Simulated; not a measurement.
# Tl6IO2, PBE: a self-consistent calculation at fixed positions

Program: an electronic-structure code (development build), plane waves with its own PAW datasets. The cell is a crystal's, with a point defect. It was generated, and needn't be a real material.

## Input

Lengths are in Å, energies in eV and positions fractional. Keys for the starting density, mixing and convergence are left out.

```yaml
crystal:
  lattice:
    - [3.650217, 6.335514, 0.12947]
    - [-3.668313, 6.345962, 0.184481]
    - [-0.048954, 0.161304, 6.736189]
  atoms:
    - { symbol: Tl, position: [0.11575, 0.137039, 0.230802] }
    - { symbol: Tl, position: [0.789373, 0.337724, 0.741908] }
    - { symbol: Tl, position: [0.63966, 0.173804, 0.305018] }
    - { symbol: Tl, position: [0.806356, 0.856961, 0.751456] }
    - { symbol: Tl, position: [0.145766, 0.658538, 0.232461] }
    - { symbol: Tl, position: [0.2767, 0.837014, 0.761598] }
    - { symbol: I, position: [0.679603, 0.714405, 0.212572] }
    - { symbol: O, position: [0.011373, 0.029163, 0.015364] }
    - { symbol: O, position: [0.958454, 0.031643, 0.529896] }
kpoints:
  mp_grid: { grid: [3, 3, 3], shift: [0.0, 0.5, 0.5] }
magnetization:
  spin_polarized: true
scf:
  occupations: { method: methfessel_paxton, width: 0.0193 }
hamiltonian:
  pseudopotentials: { kind: paw }
  xc: pbe
total_charge: -1
basis:
  ecutwfc: 420
```

## Result

- Free energy: -77304.4482 eV per cell, -8589.3831 eV per atom (its zero depends on the PAW datasets)
- Energy extrapolated to zero smearing: -77304.4481 eV per cell
- Valence electrons: 108
- k-points at the start of the run: 14
- Spin: collinear, with every site's spin moment under 0.01 μB

Electrons near each atom are the smooth valence density's integral over a sphere (radii in Å: Tl 1.40, I 1.40, O 0.95). The spheres may overlap, only waves up to 11 Å⁻¹ are summed, and the values aren't ionic charges.

| Atom | Electrons |
|---|---|
| Tl 1 | 11.41 |
| Tl 2 | 11.20 |
| Tl 3 | 11.19 |
| Tl 4 | 11.21 |
| Tl 5 | 11.18 |
| Tl 6 | 11.22 |
| I 7 | 15.11 |
| O 8 | 5.58 |
| O 9 | 5.51 |

Long-wave Fourier components of the smooth valence density, as its integral over the cell times exp(-iG·r), in electrons:

| h k l | d, Å | Re | Im |
|---|---|---|---|
| 0 0 1 | 6.730 | 2.72 | -13.3 |
| 0 1 0 | 6.343 | 21.0 | 12.1 |
| 1 1 0 | 6.335 | 17.4 | -6.47 |
| 1 0 0 | 6.331 | 17.4 | 17.0 |
| 1 1 1 | 4.729 | 1.23 | 6.56 |
| 0 1 1 | 4.704 | -3.61 | 11.3 |
| 1 0 1 | 4.638 | -2.28 | -1.21 |
| 1 0 -1 | 4.585 | 6.75 | -6.90 |
| 0 1 -1 | 4.533 | 0.88 | 3.02 |
| 1 1 -1 | 4.505 | -7.67 | -19.7 |
| 1 2 0 | 3.662 | 4.11 | -14.9 |
| 1 -1 0 | 3.659 | 5.20 | 1.07 |
| 2 1 0 | 3.654 | 7.07 | -13.8 |
| 0 0 2 | 3.365 | -44.7 | -5.75 |

This state isn't known to be the ground state.
